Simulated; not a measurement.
# H3Er, r2SCAN: a self-consistent calculation at fixed positions

Program: an electronic-structure code (development build), plane waves with its own PAW datasets. The cell is a known structure type with other elements put in, then strained and with its atoms displaced. It was generated, and needn't be a real material.

## Input

Lengths are in Å, energies in eV and positions fractional. Keys for the starting density, mixing and convergence are left out.

```yaml
crystal:
  lattice:
    - [3.580756, -0.025023, 0.00621]
    - [-0.025023, 3.519232, -0.008559]
    - [0.00621, -0.008559, 3.490837]
  atoms:
    - { symbol: H, position: [0.028043, 0.45477, 0.496102] }
    - { symbol: H, position: [0.44632, 0.0074, 0.449718] }
    - { symbol: H, position: [0.486806, 0.439825, 0.020965] }
    - { symbol: Er, position: [0.956036, 0.037848, 0.002] }
kpoints:
  mp_grid: { grid: [5, 5, 5], shift: [0.5, 0.5, 0.5] }
magnetization:
  spin_polarized: false
scf:
  occupations: { method: fermi_dirac }
  lower_state_search: standard
hamiltonian:
  pseudopotentials: { kind: paw }
  xc: r2scan
basis:
  ecutwfc: 500
```

## Result

- Free energy: -12145.3314 eV per cell, -3036.3328 eV per atom (its zero depends on the PAW datasets)
- Energy extrapolated to zero smearing: -12145.1592 eV per cell
- Valence electrons: 25
- k-points at the start of the run: 63
- Spin: not polarised

Electrons near each atom are the smooth valence density's integral over a sphere (radii in Å: H 0.66, Er 1.40). The spheres may overlap, only waves up to 11 Å⁻¹ are summed, and the values aren't ionic charges.

| Atom | Electrons |
|---|---|
| H 1 | 0.62 |
| H 2 | 0.61 |
| H 3 | 0.62 |
| Er 4 | 19.83 |

Long-wave Fourier components of the smooth valence density, as its integral over the cell times exp(-iG·r), in electrons:

| h k l | d, Å | Re | Im |
|---|---|---|---|
| 1 0 0 | 3.580 | 14.5 | 3.89 |
| 0 1 0 | 3.519 | 14.6 | -4.38 |
| 0 0 1 | 3.491 | 14.9 | -0.60 |
| 1 -1 0 | 2.528 | 10.6 | 6.15 |
| 1 0 1 | 2.504 | 11.5 | 3.84 |
| 1 0 -1 | 2.495 | 11.6 | 3.62 |
| 1 1 0 | 2.492 | 12.1 | 0.47 |
| 0 1 -1 | 2.484 | 11.8 | -2.73 |
| 0 1 1 | 2.472 | 11.7 | -3.29 |
| 1 -1 1 | 2.053 | 10.5 | 4.98 |
| 1 -1 -1 | 2.042 | 10.5 | 4.96 |
| 1 1 -1 | 2.029 | 11.7 | 0.86 |
| 1 1 1 | 2.027 | 11.7 | 0.83 |
| 2 0 0 | 1.790 | 8.58 | 4.84 |

This state isn't known to be the ground state.
